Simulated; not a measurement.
# CoTh, r2SCAN with spin-orbit coupling: a self-consistent calculation at fixed positions

Program: an electronic-structure code (development build), plane waves with its own PAW datasets. The cell is a known structure type with other elements put in, at an estimated volume. It was generated, and needn't be a real material.

## Input

Lengths are in Å, energies in eV and positions fractional. Keys for the starting density, mixing and convergence are left out.

```yaml
crystal:
  lattice:
    - [3.447629, 0.0, 0.0]
    - [0.0, 3.447629, 0.0]
    - [0.0, 0.0, 3.447629]
  atoms:
    - { symbol: Co, position: [0.5, 0.5, 0.5], spin: 3, spin_axis: [0.0, 0.0, 1.0] }
    - { symbol: Th, position: [0.0, 0.0, 0.0] }
kpoints:
  mp_grid: { grid: [5, 5, 5], shift: [0.0, 0.0, 0.0] }
magnetization:
  noncollinear: true
  spin_orbit: true
scf:
  occupations: { method: fermi_dirac }
hamiltonian:
  pseudopotentials: { kind: paw_fr }
  xc: r2scan
basis:
  ecutwfc: 500
```

## Result

- Free energy: -18343.6040 eV per cell, -9171.8020 eV per atom (its zero depends on the PAW datasets)
- Energy extrapolated to zero smearing: -18343.5791 eV per cell
- Valence electrons: 29
- k-points at the start of the run: 18
- Spin: spinor wavefunctions
- Total spin moment of the cell: about (0.0, 0.0, 1.1) μB

Electrons near each atom are the smooth valence density's integral over a sphere (radii in Å: Co 1.39, Th 1.40). The spheres may overlap, only waves up to 11 Å⁻¹ are summed, and the values aren't ionic charges. The spin moments are the program's own, under a smooth weight round each atom that overlaps its neighbours', so an atom can show some of a neighbour's spin and they needn't add up to the total.

| Atom | Electrons | Spin moment (x, y, z), μB |
|---|---|---|
| Co 1 | 16.66 | 0.00, 0.00, 1.35 |
| Th 2 | 8.65 | 0.00, 0.00, -0.10 |

Long-wave Fourier components of the smooth valence density, as the integral over the cell of the density times exp(-iG·r), in electrons:

| h k l | d, Å | Re | Im |
|---|---|---|---|
| 0 0 1 | 3.448 | -8.57 | 0.00 |
| 0 1 0 | 3.448 | -8.57 | 0.00 |
| 1 0 0 | 3.448 | -8.57 | 0.00 |
| 0 1 1 | 2.438 | 13.4 | 0.00 |
| 0 1 -1 | 2.438 | 13.4 | 0.00 |
| 1 0 1 | 2.438 | 13.4 | 0.00 |
| 1 0 -1 | 2.438 | 13.4 | 0.00 |
| 1 1 0 | 2.438 | 13.4 | 0.00 |
| 1 -1 0 | 2.438 | 13.4 | 0.00 |
| 1 1 1 | 1.990 | -8.37 | 0.00 |
| 1 1 -1 | 1.990 | -8.37 | 0.00 |
| 1 -1 1 | 1.990 | -8.37 | 0.00 |
| 1 -1 -1 | 1.990 | -8.37 | 0.00 |
| 0 0 2 | 1.724 | 8.57 | 0.00 |

This state isn't known to be the ground state.
